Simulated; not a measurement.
# CeP, PBE: a self-consistent calculation at fixed positions

Program: an electronic-structure code (development build), plane waves with its own PAW datasets. The cell is a known structure type with other elements put in, then strained and with its atoms displaced. It was generated, and needn't be a real material.

## Input

Lengths are in Å, energies in eV and positions fractional. Keys for the starting density, mixing and convergence are left out.

```yaml
crystal:
  lattice:
    - [-0.248347, 3.100245, 3.173456]
    - [2.691114, 0.049288, 2.875822]
    - [2.837819, 2.949316, -0.097417]
  atoms:
    - { symbol: Ce, position: [0.556013, 0.439968, 0.509579] }
    - { symbol: P, position: [0.939477, 0.062682, 0.988467] }
kpoints:
  mp_grid: { grid: [5, 6, 5], shift: [0.0, 0.5, 0.0] }
magnetization:
  spin_polarized: false
scf:
  occupations: { method: fermi_dirac }
  lower_state_search: "off"
hamiltonian:
  pseudopotentials: { kind: paw }
  xc: pbe
basis:
  ecutwfc: 420
```

## Result

- Free energy: -7333.5574 eV per cell, -3666.7787 eV per atom (its zero depends on the PAW datasets)
- Energy extrapolated to zero smearing: -7333.4435 eV per cell
- Valence electrons: 17
- k-points at the start of the run: 75
- Spin: not polarised

Electrons near each atom are the smooth valence density's integral over a sphere (radii in Å: Ce 1.40, P 1.39). The spheres may overlap, only waves up to 11 Å⁻¹ are summed, and the values aren't ionic charges.

| Atom | Electrons |
|---|---|
| Ce 1 | 9.38 |
| P 2 | 4.63 |

Long-wave Fourier components of the smooth valence density, as the integral over the cell of the density times exp(-iG·r), in electrons:

| h k l | d, Å | Re | Im |
|---|---|---|---|
| 1 0 0 | 3.710 | -3.28 | 3.20 |
| 0 0 1 | 3.476 | -3.24 | 0.51 |
| 1 1 1 | 3.318 | -3.09 | 0.34 |
| 0 1 0 | 3.255 | -2.83 | -2.81 |
| 1 1 0 | 3.048 | 6.64 | 0.10 |
| 1 0 1 | 2.994 | 5.76 | -0.97 |
| 0 1 1 | 2.869 | 5.51 | 0.74 |
| 1 0 -1 | 2.240 | 2.85 | -0.44 |
| 2 1 1 | 2.206 | 2.60 | -0.56 |
| 1 -1 0 | 2.101 | 1.67 | -0.93 |
| 0 1 -1 | 2.072 | 1.96 | 0.56 |
| 1 1 2 | 2.043 | 1.94 | -0.13 |
| 1 2 1 | 1.965 | 1.57 | 0.37 |
| 2 1 0 | 1.938 | -1.13 | 0.58 |

This state isn't known to be the ground state. Spin polarisation was switched off, and a magnetic state may lie much lower.
